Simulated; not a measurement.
# Th2Se2, PBE: a self-consistent calculation at fixed positions

Program: an electronic-structure code (development build), plane waves with its own PAW datasets. The cell is strained, with displaced atoms. It was generated, and needn't be a real material.

## Input

Lengths are in Å, energies in eV and positions fractional. Keys for the starting density, mixing and convergence are left out.

```yaml
crystal:
  lattice:
    - [-2.910394, 5.889048, 2.963303]
    - [2.989162, 0.006002, 3.030067]
    - [2.949603, 2.941348, 0.045562]
  atoms:
    - { symbol: Th, position: [0.241454, 0.765794, 0.464398] }
    - { symbol: Th, position: [0.790028, 0.274636, 0.430821] }
    - { symbol: Se, position: [0.997706, 0.901923, 0.111276] }
    - { symbol: Se, position: [0.496055, 0.430332, 0.043605] }
kpoints:
  mp_grid: { grid: [3, 5, 5], shift: [0.5, 0.0, 0.0] }
magnetization:
  spin_polarized: false
scf:
  occupations: { method: gaussian, width: 0.0278 }
  lower_state_search: "off"
hamiltonian:
  pseudopotentials: { kind: paw }
  xc: pbe
basis:
  ecutwfc: 420
```

## Result

- Free energy: -37409.1971 eV per cell, -9352.2993 eV per atom (its zero depends on the PAW datasets)
- Energy extrapolated to zero smearing: -37409.1961 eV per cell
- Valence electrons: 56
- k-points at the start of the run: 38
- Spin: not polarised

Electrons near each atom are the smooth valence density's integral over a sphere (radii in Å: Th 1.40, Se 1.40). The spheres may overlap, only waves up to 11 Å⁻¹ are summed, and the values aren't ionic charges.

| Atom | Electrons |
|---|---|
| Th 1 | 8.73 |
| Th 2 | 8.73 |
| Se 3 | 15.69 |
| Se 4 | 15.25 |

Long-wave Fourier components of the smooth valence density, as the integral over the cell of the density times exp(-iG·r), in electrons:

| h k l | d, Å | Re | Im |
|---|---|---|---|
| 1 0 0 | 6.785 | 2.90 | -0.45 |
| 0 1 0 | 3.618 | -1.42 | 1.91 |
| 0 1 1 | 3.587 | -0.72 | -3.16 |
| 1 0 1 | 3.541 | -2.87 | -4.76 |
| 1 1 1 | 3.453 | 13.7 | 0.36 |
| 1 -1 0 | 3.444 | 10.8 | -11.8 |
| 2 0 0 | 3.393 | 14.6 | 2.77 |
| 0 0 1 | 3.383 | 11.2 | -13.9 |
| 1 1 0 | 2.990 | 25.7 | 9.56 |
| 1 -1 -1 | 2.949 | 28.2 | -2.57 |
| 2 0 1 | 2.941 | 25.9 | -8.11 |
| 2 1 1 | 2.737 | -1.22 | -2.75 |
| 2 -1 0 | 2.715 | -2.67 | -1.71 |
| 1 0 -1 | 2.688 | -3.43 | 4.35 |

This state isn't known to be the ground state.
